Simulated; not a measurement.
# Gd4C4O3, a composed functional: a self-consistent calculation at fixed positions

Program: an electronic-structure code (development build), plane waves with its own PAW datasets. The cell is a known structure type with other elements put in, then strained and with its atoms displaced. It was generated, and needn't be a real material.

## Input

Lengths are in Å, energies in eV and positions fractional. Keys for the starting density, mixing and convergence are left out.

```yaml
crystal:
  lattice:
    - [3.586378, -0.009681, 0.006285]
    - [-0.024955, 3.787672, 0.038911]
    - [-1.355334, -0.589577, 12.1148]
  atoms:
    - { symbol: Gd, position: [0.191743, 0.946055, 0.35307] }
    - { symbol: Gd, position: [0.82043, 0.992676, 0.643828] }
    - { symbol: Gd, position: [0.615983, 0.439625, 0.133065] }
    - { symbol: Gd, position: [0.409279, 0.605849, 0.851219] }
    - { symbol: C, position: [0.107676, 0.961598, 0.125312] }
    - { symbol: C, position: [0.86611, 0.04572, 0.884067] }
    - { symbol: C, position: [0.691235, 0.449426, 0.329029] }
    - { symbol: C, position: [0.297972, 0.525853, 0.665306] }
    - { symbol: O, position: [0.975416, 0.03872, 0.988494] }
    - { symbol: O, position: [0.76406, 0.494317, 0.46515] }
    - { symbol: O, position: [0.256014, 0.5281, 0.54403] }
kpoints:
  mp_grid: { grid: [5, 5, 2], shift: [0.0, 0.5, 0.0] }
magnetization:
  spin_polarized: false
scf:
  occupations: { method: fermi_dirac, width: 0.0984 }
  lower_state_search: "off"
hamiltonian:
  pseudopotentials: { kind: paw }
  xc:
    exchange: { pbe: { weight: 1.0, kappa: 0.523, mu: 0.2351 } }
    correlation: { pbe: { weight: 1.0, beta: 0.0824 } }
basis:
  ecutwfc: 420
```

## Result

- Free energy: -39988.0008 eV per cell, -3635.2728 eV per atom (its zero depends on the PAW datasets)
- Energy extrapolated to zero smearing: -39986.5043 eV per cell
- Valence electrons: 106
- k-points at the start of the run: 26
- Spin: not polarised

Electrons near each atom are the smooth valence density's integral over a sphere (radii in Å: Gd 1.40, C 1.06, O 0.95). The spheres may overlap, only waves up to 11 Å⁻¹ are summed, and the values aren't ionic charges.

| Atom | Electrons |
|---|---|
| Gd 1 | 15.81 |
| Gd 2 | 15.85 |
| Gd 3 | 15.94 |
| Gd 4 | 16.07 |
| C 5 | 3.50 |
| C 6 | 4.37 |
| C 7 | 3.63 |
| C 8 | 3.96 |
| O 9 | 5.88 |
| O 10 | 5.52 |
| O 11 | 5.64 |

Long-wave Fourier components of the smooth valence density, as its integral over the cell times exp(-iG·r), in electrons:

| h k l | d, Å | Re | Im |
|---|---|---|---|
| 0 0 1 | 12.123 | -3.01 | 1.38 |
| 0 0 2 | 6.061 | -2.34 | -0.72 |
| 0 0 3 | 4.041 | 0.47 | -0.50 |
| 0 1 0 | 3.785 | -2.39 | 6.79 |
| 0 1 -1 | 3.653 | -0.10 | -4.07 |
| 0 1 1 | 3.574 | -13.9 | -2.06 |
| 1 0 0 | 3.565 | -2.64 | 2.18 |
| 1 0 -1 | 3.526 | -7.52 | 3.43 |
| 1 0 1 | 3.323 | -11.1 | 1.72 |
| 0 1 -2 | 3.268 | 8.21 | -5.55 |
| 1 0 -2 | 3.231 | -14.1 | 3.57 |
| 0 1 2 | 3.156 | -13.3 | -0.73 |
| 0 0 4 | 3.031 | -35.6 | -3.58 |
| 1 0 2 | 2.935 | 26.2 | 1.40 |

This state isn't known to be the ground state.
